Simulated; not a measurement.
# K2Ho2S4, PBE: a self-consistent calculation at fixed positions

Program: an electronic-structure code (development build), plane waves with its own PAW datasets. The cell is a known structure type with other elements put in, at an estimated volume. It was generated, and needn't be a real material.

## Input

Lengths are in Å, energies in eV and positions fractional. Keys for the starting density, mixing and convergence are left out.

```yaml
crystal:
  lattice:
    - [4.00240388, 6.93236224, 0.0]
    - [-2.00120194, 3.46618112, 0.0]
    - [-2.00120194, 1.15539037, 7.30492114]
  atoms:
    - { symbol: K, position: [0.0, 0.0, 0.0] }
    - { symbol: K, position: [0.5, 0.0, 0.0] }
    - { symbol: Ho, position: [0.25, 0.0, 0.5], spin: 4.0 }
    - { symbol: Ho, position: [0.75, 0.0, 0.5], spin: 4.0 }
    - { symbol: S, position: [0.117035, 0.53186, 0.70221] }
    - { symbol: S, position: [0.617035, 0.53186, 0.70221] }
    - { symbol: S, position: [0.382965, 0.46814, 0.29779] }
    - { symbol: S, position: [0.882965, 0.46814, 0.29779] }
kpoints:
  mp_grid: { grid: [3, 5, 3], shift: [0.5, 0.0, 0.0] }
magnetization:
  spin_polarized: true
scf:
  occupations: { method: fermi_dirac, width: 0.0953 }
hamiltonian:
  pseudopotentials: { kind: paw }
  xc: pbe
total_charge: -1
basis:
  ecutwfc: 420
```

## Result

- Free energy: -29329.0437 eV per cell, -3666.1305 eV per atom (its zero depends on the PAW datasets)
- Energy extrapolated to zero smearing: -29328.9696 eV per cell
- Valence electrons: 85
- k-points at the start of the run: 23
- Spin: collinear
- Total spin moment of the cell: about 7.0 μB

Electrons near each atom are the smooth valence density's integral over a sphere (radii in Å: K 1.40, Ho 1.40, S 1.32). The spheres may overlap, only waves up to 11 Å⁻¹ are summed, and the values aren't ionic charges. The spin moments are the program's own, from other spheres that don't overlap.

| Atom | Electrons | Spin moment, μB |
|---|---|---|
| K 1 | 7.89 | 0.00 |
| K 2 | 7.89 | 0.00 |
| Ho 3 | 18.97 | 3.49 |
| Ho 4 | 18.97 | 3.49 |
| S 5 | 5.46 | 0.00 |
| S 6 | 5.46 | 0.00 |
| S 7 | 5.46 | 0.00 |
| S 8 | 5.46 | 0.00 |

Long-wave Fourier components of the smooth valence density, as its integral over the cell times exp(-iG·r), in electrons:

| h k l | d, Å | Re | Im |
|---|---|---|---|
| 0 0 1 | 7.305 | -28.8 | 0.00 |
| 0 0 2 | 3.652 | 30.2 | 0.00 |
| 2 0 0 | 3.424 | -16.8 | 0.00 |
| 0 1 1 | 3.424 | -16.8 | 0.00 |
| 2 1 0 | 3.424 | -16.8 | 0.00 |
| 2 0 -1 | 3.305 | 27.4 | 0.00 |
| 0 1 0 | 3.305 | 27.4 | 0.00 |
| 2 1 1 | 3.305 | 27.4 | 0.00 |
| 2 0 1 | 2.929 | 46.2 | 0.00 |
| 0 1 2 | 2.929 | 46.2 | 0.00 |
| 2 1 -1 | 2.929 | 46.2 | 0.00 |
| 2 0 -2 | 2.719 | -11.9 | 0.00 |
| 0 1 -1 | 2.719 | -11.9 | 0.00 |
| 2 1 2 | 2.719 | -11.9 | 0.00 |

This state isn't known to be the ground state. An open f shell has many self-consistent states, and a run often ends in a higher one.
